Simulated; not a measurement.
# I2Cd4As6, PBE: a self-consistent calculation at fixed positions

Program: an electronic-structure code (development build), plane waves with its own PAW datasets. The cell is strained, with displaced atoms. It was generated, and needn't be a real material.

## Input

Lengths are in Å, energies in eV and positions fractional. Keys for the starting density, mixing and convergence are left out.

```yaml
crystal:
  lattice:
    - [4.065545, 4.728451, -0.036613]
    - [4.215194, -4.860037, -0.043534]
    - [1.5168, -0.02856, -7.729676]
  atoms:
    - { symbol: I, position: [0.588794, 0.872537, 0.959321] }
    - { symbol: I, position: [0.845207, 0.622224, 0.448823] }
    - { symbol: Cd, position: [0.134437, 0.837792, 0.984897] }
    - { symbol: Cd, position: [0.863654, 0.157113, 0.484575] }
    - { symbol: Cd, position: [0.624865, 0.349016, 0.914611] }
    - { symbol: Cd, position: [0.332762, 0.644445, 0.41082] }
    - { symbol: As, position: [0.163491, 0.07363, 0.652793] }
    - { symbol: As, position: [0.068855, 0.157415, 0.188636] }
    - { symbol: As, position: [0.055134, 0.482913, 0.958137] }
    - { symbol: As, position: [0.455735, 0.047621, 0.47183] }
    - { symbol: As, position: [0.433473, 0.321265, 0.239181] }
    - { symbol: As, position: [0.320141, 0.384688, 0.7384] }
kpoints:
  mp_grid: { grid: [3, 3, 3], shift: [0.5, 0.5, 0.0] }
magnetization:
  spin_polarized: false
scf:
  occupations: { method: fermi_dirac }
  lower_state_search: "off"
hamiltonian:
  pseudopotentials: { kind: paw }
  xc: pbe
basis:
  ecutwfc: 420
```

## Result

- Free energy: -77181.0166 eV per cell, -6431.7514 eV per atom (its zero depends on the PAW datasets)
- Energy extrapolated to zero smearing: -77181.0153 eV per cell
- Valence electrons: 204
- k-points at the start of the run: 14
- Spin: not polarised

Electrons near each atom are the smooth valence density's integral over a sphere (radii in Å: I 1.40, Cd 1.40, As 1.40). The spheres may overlap, only waves up to 11 Å⁻¹ are summed, and the values aren't ionic charges.

| Atom | Electrons |
|---|---|
| I 1 | 15.12 |
| I 2 | 15.10 |
| Cd 3 | 18.87 |
| Cd 4 | 18.90 |
| Cd 5 | 18.77 |
| Cd 6 | 18.67 |
| As 7 | 14.43 |
| As 8 | 14.06 |
| As 9 | 14.20 |
| As 10 | 14.36 |
| As 11 | 14.13 |
| As 12 | 14.22 |

Long-wave Fourier components of the smooth valence density, as its integral over the cell times exp(-iG·r), in electrons:

| h k l | d, Å | Re | Im |
|---|---|---|---|
| 0 0 1 | 7.715 | -2.54 | -1.72 |
| 0 1 0 | 6.286 | 0.42 | -22.9 |
| 1 0 0 | 6.099 | -1.33 | -25.6 |
| 0 1 1 | 5.298 | -5.73 | 6.79 |
| 1 0 1 | 5.181 | 3.05 | -3.36 |
| 1 -1 0 | 4.792 | 1.60 | -5.63 |
| 0 1 -1 | 4.536 | -12.2 | 7.62 |
| 1 0 -1 | 4.467 | 1.16 | -1.38 |
| 1 -1 -1 | 4.073 | -12.6 | -16.3 |
| 1 -1 1 | 4.069 | 3.22 | -15.8 |
| 1 1 0 | 4.054 | 14.5 | 2.69 |
| 1 1 1 | 3.930 | -1.18 | 4.33 |
| 0 0 2 | 3.857 | 50.4 | 34.2 |
| 0 1 2 | 3.546 | -7.00 | 7.16 |

This state isn't known to be the ground state.
